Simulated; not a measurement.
# As4Te6, r2SCAN: a self-consistent calculation at fixed positions

Program: an electronic-structure code (development build), plane waves with its own PAW datasets. The cell matches entry 9017478 of the Crystallography Open Database, at 1.033 times its volume per atom.

## Input

Lengths are in Å, energies in eV and positions fractional. Keys for the starting density, mixing and convergence are left out.

```yaml
crystal:
  lattice:
    - [0.0, 4.058257, 0.0]
    - [7.245731, -2.029128, 0.0]
    - [0.881415, 0.0, -9.954575]
  atoms:
    - { symbol: As, position: [0.6129, 0.2258, 0.5596] }
    - { symbol: As, position: [0.3871, 0.7742, 0.4404] }
    - { symbol: As, position: [0.201, 0.402, 0.8592] }
    - { symbol: As, position: [0.799, 0.598, 0.1408] }
    - { symbol: Te, position: [0.0289, 0.0578, 0.7116] }
    - { symbol: Te, position: [0.9711, 0.9422, 0.2884] }
    - { symbol: Te, position: [0.778, 0.556, 0.6594] }
    - { symbol: Te, position: [0.222, 0.444, 0.3406] }
    - { symbol: Te, position: [0.3747, 0.7494, 0.9637] }
    - { symbol: Te, position: [0.6253, 0.2506, 0.0363] }
kpoints:
  mp_grid: { grid: [5, 3, 2], shift: [0.0, 0.5, 0.0] }
magnetization:
  spin_polarized: false
scf:
  occupations: { method: fermi_dirac }
  lower_state_search: "off"
hamiltonian:
  pseudopotentials: { kind: paw }
  xc: r2scan
basis:
  ecutwfc: 500
```

## Result

- Free energy: -61427.1126 eV per cell, -6142.7113 eV per atom (its zero depends on the PAW datasets)
- Energy extrapolated to zero smearing: -61427.1040 eV per cell
- Valence electrons: 156
- k-points at the start of the run: 16
- Spin: not polarised

Electrons near each atom are the smooth valence density's integral over a sphere (radii in Å: As 1.40, Te 1.40). The spheres may overlap, only waves up to 11 Å⁻¹ are summed, and the values aren't ionic charges.

| Atom | Electrons |
|---|---|
| As 1 | 13.81 |
| As 2 | 13.81 |
| As 3 | 13.77 |
| As 4 | 13.77 |
| Te 5 | 14.02 |
| Te 6 | 14.02 |
| Te 7 | 14.05 |
| Te 8 | 14.05 |
| Te 9 | 14.03 |
| Te 10 | 14.03 |

Long-wave Fourier components of the smooth valence density, as its integral over the cell times exp(-iG·r), in electrons:

| h k l | d, Å | Re | Im |
|---|---|---|---|
| 0 0 1 | 9.955 | -2.59 | 0.00 |
| 0 1 0 | 7.218 | -18.6 | 0.00 |
| 0 1 1 | 6.105 | 6.96 | 0.00 |
| 0 1 -1 | 5.613 | -26.2 | 0.00 |
| 0 0 2 | 4.977 | 3.11 | 0.00 |
| 0 1 2 | 4.278 | -13.3 | 0.00 |
| 0 1 -2 | 3.938 | 5.44 | 0.00 |
| 1 0 0 | 3.907 | -0.20 | 0.00 |
| 1 -1 0 | 3.907 | -0.20 | 0.00 |
| 1 0 1 | 3.667 | -1.64 | 0.00 |
| 1 -1 -1 | 3.667 | -1.64 | 0.00 |
| 0 2 0 | 3.609 | -2.79 | 0.00 |
| 1 0 -1 | 3.608 | -2.49 | 0.00 |
| 1 -1 1 | 3.608 | -2.49 | 0.00 |

This state isn't known to be the ground state.
